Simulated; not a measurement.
# O4Ag2Ga2, PBEsol: a self-consistent calculation at fixed positions

Program: an electronic-structure code (development build), plane waves with its own PAW datasets. The cell matches entry 1509345 of the Crystallography Open Database, at 0.972 times its volume per atom.

## Input

Lengths are in Å, energies in eV and positions fractional. Keys for the starting density, mixing and convergence are left out.

```yaml
crystal:
  lattice:
    - [3.002291, 0.0, 0.0]
    - [-1.501146, 2.600064, 0.0]
    - [0.0, 0.0, 12.25366]
  atoms:
    - { symbol: O, position: [0.3333, 0.6667, 0.0804] }
    - { symbol: O, position: [0.6666, 0.3333, 0.5804] }
    - { symbol: O, position: [0.3333, 0.6667, 0.4196] }
    - { symbol: O, position: [0.6667, 0.3334, 0.9196] }
    - { symbol: Ag, position: [0.3333, 0.6667, 0.25] }
    - { symbol: Ag, position: [0.6666, 0.3333, 0.75] }
    - { symbol: Ga, position: [0.0, 0.0, 0.0] }
    - { symbol: Ga, position: [0.0, 0.0, 0.5] }
kpoints:
  mp_grid: { grid: [7, 7, 2], shift: [0.0, 0.0, 0.5] }
magnetization:
  spin_polarized: false
scf:
  occupations: { method: fermi_dirac, width: 0.0467 }
  lower_state_search: "off"
hamiltonian:
  pseudopotentials: { kind: paw }
  xc: pbesol
basis:
  ecutwfc: 420
```

## Result

- Free energy: -24774.3876 eV per cell, -3096.7985 eV per atom (its zero depends on the PAW datasets)
- Energy extrapolated to zero smearing: -24774.3876 eV per cell
- Valence electrons: 88
- k-points at the start of the run: 49
- Spin: not polarised

Electrons near each atom are the smooth valence density's integral over a sphere (radii in Å: O 0.95, Ag 1.40, Ga 1.40). The spheres may overlap, only waves up to 11 Å⁻¹ are summed, and the values aren't ionic charges.

| Atom | Electrons |
|---|---|
| O 1 | 5.72 |
| O 2 | 5.72 |
| O 3 | 5.72 |
| O 4 | 5.72 |
| Ag 5 | 18.16 |
| Ag 6 | 18.16 |
| Ga 7 | 12.91 |
| Ga 8 | 12.91 |

Long-wave Fourier components of the smooth valence density, as the integral over the cell of the density times exp(-iG·r), in electrons:

| h k l | d, Å | Re | Im |
|---|---|---|---|
| 0 0 2 | 6.127 | 1.10 | 0.00 |
| 0 0 4 | 3.063 | 36.1 | 0.00 |
| 0 1 0 | 2.600 | -2.59 | 0.00 |
| 1 -1 0 | 2.600 | -2.60 | -0.01 |
| 1 0 0 | 2.600 | -2.60 | 0.00 |
| 0 1 1 | 2.543 | 25.6 | 0.00 |
| 0 1 -1 | 2.543 | -25.6 | 0.00 |
| 1 -1 1 | 2.543 | 25.6 | 0.01 |
| 1 -1 -1 | 2.543 | -25.6 | -0.01 |
| 1 0 1 | 2.543 | -25.6 | -0.01 |
| 1 0 -1 | 2.543 | 25.6 | 0.01 |
| 0 1 2 | 2.393 | 22.2 | 0.00 |
| 0 1 -2 | 2.393 | 22.2 | 0.00 |
| 1 -1 2 | 2.393 | 22.2 | 0.00 |

This state isn't known to be the ground state.
